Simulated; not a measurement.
# Be2F2, r2SCAN: a self-consistent calculation at fixed positions

Program: an electronic-structure code (development build), plane waves with its own PAW datasets. The cell is a known structure type with other elements put in, then strained and with its atoms displaced. It was generated, and needn't be a real material.

## Input

Lengths are in Å, energies in eV and positions fractional. Keys for the starting density, mixing and convergence are left out.

```yaml
crystal:
  lattice:
    - [2.757323, 0.009549, -0.031025]
    - [-1.370392, 2.402726, 0.045784]
    - [-0.050382, 0.056763, 4.568351]
  atoms:
    - { symbol: Be, position: [0.315037, 0.69111, 0.978479] }
    - { symbol: Be, position: [0.657142, 0.319991, 0.515293] }
    - { symbol: F, position: [0.325364, 0.699461, 0.370708] }
    - { symbol: F, position: [0.66187, 0.352978, 0.859991] }
kpoints:
  mp_grid: { grid: [7, 7, 4], shift: [0.0, 0.0, 0.0] }
magnetization:
  spin_polarized: false
scf:
  occupations: { method: tetrahedron }
  lower_state_search: "off"
hamiltonian:
  pseudopotentials: { kind: paw }
  xc: r2scan
basis:
  ecutwfc: 500
```

## Result

- Free energy: -1802.3323 eV per cell, -450.5831 eV per atom (its zero depends on the PAW datasets)
- Valence electrons: 18
- k-points at the start of the run: 99
- Spin: not polarised

Electrons near each atom are the smooth valence density's integral over a sphere (radii in Å: Be 1.31, F 0.96). The spheres may overlap, only waves up to 11 Å⁻¹ are summed, and the values aren't ionic charges.

| Atom | Electrons |
|---|---|
| Be 1 | 3.52 |
| Be 2 | 3.88 |
| F 3 | 6.86 |
| F 4 | 6.93 |

Long-wave Fourier components of the smooth valence density, as its integral over the cell times exp(-iG·r), in electrons:

| h k l | d, Å | Re | Im |
|---|---|---|---|
| 0 0 1 | 4.566 | -0.34 | 0.53 |
| 0 1 0 | 2.407 | -4.33 | 0.73 |
| 1 0 0 | 2.400 | -4.68 | -0.22 |
| 1 -1 0 | 2.385 | -5.11 | -1.04 |
| 0 0 2 | 2.283 | -0.77 | 8.79 |
| 0 1 1 | 2.152 | 4.86 | -5.82 |
| 1 -1 -1 | 2.142 | -4.19 | -5.44 |
| 1 0 -1 | 2.131 | 5.45 | 5.07 |
| 1 0 1 | 2.118 | -5.57 | 4.41 |
| 0 1 -1 | 2.107 | -6.21 | -3.72 |
| 1 -1 1 | 2.087 | 6.21 | -3.47 |
| 0 1 2 | 1.678 | -0.06 | -2.61 |
| 1 -1 -2 | 1.676 | -0.31 | 3.88 |
| 1 0 -2 | 1.660 | 0.28 | 2.75 |

This state isn't known to be the ground state.
